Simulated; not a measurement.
# Si2Pt6Na2, r2SCAN: a self-consistent calculation at fixed positions

Program: an electronic-structure code (development build), plane waves with its own PAW datasets. The cell is a known structure type with other elements put in, at an estimated volume. It was generated, and needn't be a real material.

## Input

Lengths are in Å, energies in eV and positions fractional. Keys for the starting density, mixing and convergence are left out.

```yaml
crystal:
  lattice:
    - [2.862369, 4.957766, 0.0]
    - [-2.862369, 4.957766, 0.0]
    - [0.0, 0.0, 5.68036]
  atoms:
    - { symbol: Si, position: [0.3333, 0.3334, 0.5] }
    - { symbol: Si, position: [0.6666, 0.6667, 0.5] }
    - { symbol: Pt, position: [0.5, 0.5, 0.2422] }
    - { symbol: Pt, position: [0.5, 0.0, 0.2422] }
    - { symbol: Pt, position: [0.0, 0.5, 0.2422] }
    - { symbol: Pt, position: [0.0, 0.5, 0.7578] }
    - { symbol: Pt, position: [0.5, 0.0, 0.7578] }
    - { symbol: Pt, position: [0.5, 0.5, 0.7578] }
    - { symbol: Na, position: [0.0, 0.0, 0.0] }
    - { symbol: Na, position: [0.0, 0.0, 0.5] }
kpoints:
  mp_grid: { grid: [4, 4, 3], shift: [0.0, 0.0, 0.0] }
magnetization:
  spin_polarized: false
scf:
  occupations: { method: fermi_dirac }
  lower_state_search: "off"
hamiltonian:
  pseudopotentials: { kind: paw }
  xc: r2scan
basis:
  ecutwfc: 500
```

## Result

- Free energy: -79480.6286 eV per cell, -7948.0629 eV per atom (its zero depends on the PAW datasets)
- Energy extrapolated to zero smearing: -79480.5684 eV per cell
- Valence electrons: 134
- k-points at the start of the run: 14
- Spin: not polarised

Electrons near each atom are the smooth valence density's integral over a sphere (radii in Å: Si 1.40, Pt 1.40, Na 1.40). The spheres may overlap, only waves up to 11 Å⁻¹ are summed, and the values aren't ionic charges.

| Atom | Electrons |
|---|---|
| Si 1 | 5.57 |
| Si 2 | 5.57 |
| Pt 3 | 17.33 |
| Pt 4 | 17.33 |
| Pt 5 | 17.33 |
| Pt 6 | 17.33 |
| Pt 7 | 17.33 |
| Pt 8 | 17.33 |
| Na 9 | 8.36 |
| Na 10 | 8.34 |

Long-wave Fourier components of the smooth valence density, as its integral over the cell times exp(-iG·r), in electrons:

| h k l | d, Å | Re | Im |
|---|---|---|---|
| 0 0 1 | 5.680 | -1.09 | 0.00 |
| 0 1 0 | 4.958 | -16.5 | 0.00 |
| 1 0 0 | 4.958 | -16.5 | 0.00 |
| 1 1 0 | 4.958 | -16.5 | 0.00 |
| 0 1 1 | 3.735 | 0.59 | 0.00 |
| 0 1 -1 | 3.735 | 0.59 | 0.00 |
| 1 0 1 | 3.735 | 0.59 | 0.00 |
| 1 0 -1 | 3.735 | 0.59 | 0.00 |
| 1 1 1 | 3.735 | 0.59 | 0.00 |
| 1 1 -1 | 3.735 | 0.59 | 0.00 |
| 1 -1 0 | 2.862 | -6.07 | 0.00 |
| 1 2 0 | 2.862 | -6.07 | 0.00 |
| 2 1 0 | 2.862 | -6.07 | 0.00 |
| 0 0 2 | 2.840 | -46.8 | 0.00 |

This state isn't known to be the ground state.
